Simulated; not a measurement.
# Te4IAl2, PBE: a self-consistent calculation at fixed positions

Program: an electronic-structure code (development build), plane waves with its own PAW datasets. The cell is a known structure type with other elements put in, at an estimated volume. It was generated, and needn't be a real material.

## Input

Lengths are in Å, energies in eV and positions fractional. Keys for the starting density, mixing and convergence are left out.

```yaml
crystal:
  lattice:
    - [0.0, 6.145826, 0.0]
    - [6.145826, 0.0, 0.0]
    - [3.072913, 3.072913, -6.241934]
  atoms:
    - { symbol: Te, position: [0.375, 0.375, 0.75] }
    - { symbol: Te, position: [0.625, 0.125, 0.25] }
    - { symbol: Te, position: [0.875, 0.875, 0.75] }
    - { symbol: Te, position: [0.125, 0.625, 0.25] }
    - { symbol: I, position: [0.0, 0.0, 0.0] }
    - { symbol: Al, position: [0.75, 0.25, 0.5] }
    - { symbol: Al, position: [0.5, 0.5, 0.0] }
kpoints:
  mp_grid: { grid: [3, 3, 3], shift: [0.0, 0.0, 0.0] }
magnetization:
  spin_polarized: false
scf:
  occupations: { method: fermi_dirac }
  lower_state_search: "off"
hamiltonian:
  pseudopotentials: { kind: paw }
  xc: pbe
basis:
  ecutwfc: 420
```

## Result

- Free energy: -36504.3829 eV per cell, -5214.9118 eV per atom (its zero depends on the PAW datasets)
- Energy extrapolated to zero smearing: -36504.2919 eV per cell
- Valence electrons: 87
- k-points at the start of the run: 6
- Spin: not polarised

Electrons near each atom are the smooth valence density's integral over a sphere (radii in Å: Te 1.40, I 1.40, Al 1.40). The spheres may overlap, only waves up to 11 Å⁻¹ are summed, and the values aren't ionic charges.

| Atom | Electrons |
|---|---|
| Te 1 | 14.20 |
| Te 2 | 14.20 |
| Te 3 | 14.20 |
| Te 4 | 14.20 |
| I 5 | 15.31 |
| Al 6 | 2.00 |
| Al 7 | 2.01 |

Long-wave Fourier components of the smooth valence density, as its integral over the cell times exp(-iG·r), in electrons:

| h k l | d, Å | Re | Im |
|---|---|---|---|
| 0 0 1 | 6.242 | 14.6 | 0.00 |
| 0 1 0 | 5.514 | 12.3 | -1.72 |
| 0 1 1 | 5.514 | 12.3 | 1.72 |
| 1 0 0 | 5.514 | 12.3 | 1.72 |
| 1 0 1 | 5.514 | 12.3 | -1.72 |
| 1 1 1 | 4.346 | 12.8 | 0.00 |
| 1 -1 0 | 4.346 | 12.8 | 0.00 |
| 1 1 0 | 3.567 | 13.1 | 43.0 |
| 1 1 2 | 3.567 | 13.1 | -43.0 |
| 1 -1 1 | 3.567 | 13.1 | 43.0 |
| 1 -1 -1 | 3.567 | 13.1 | -43.0 |
| 0 1 2 | 3.446 | 10.5 | -0.63 |
| 0 1 -1 | 3.446 | 10.5 | 0.63 |
| 1 0 2 | 3.446 | 10.5 | 0.63 |

This state isn't known to be the ground state.
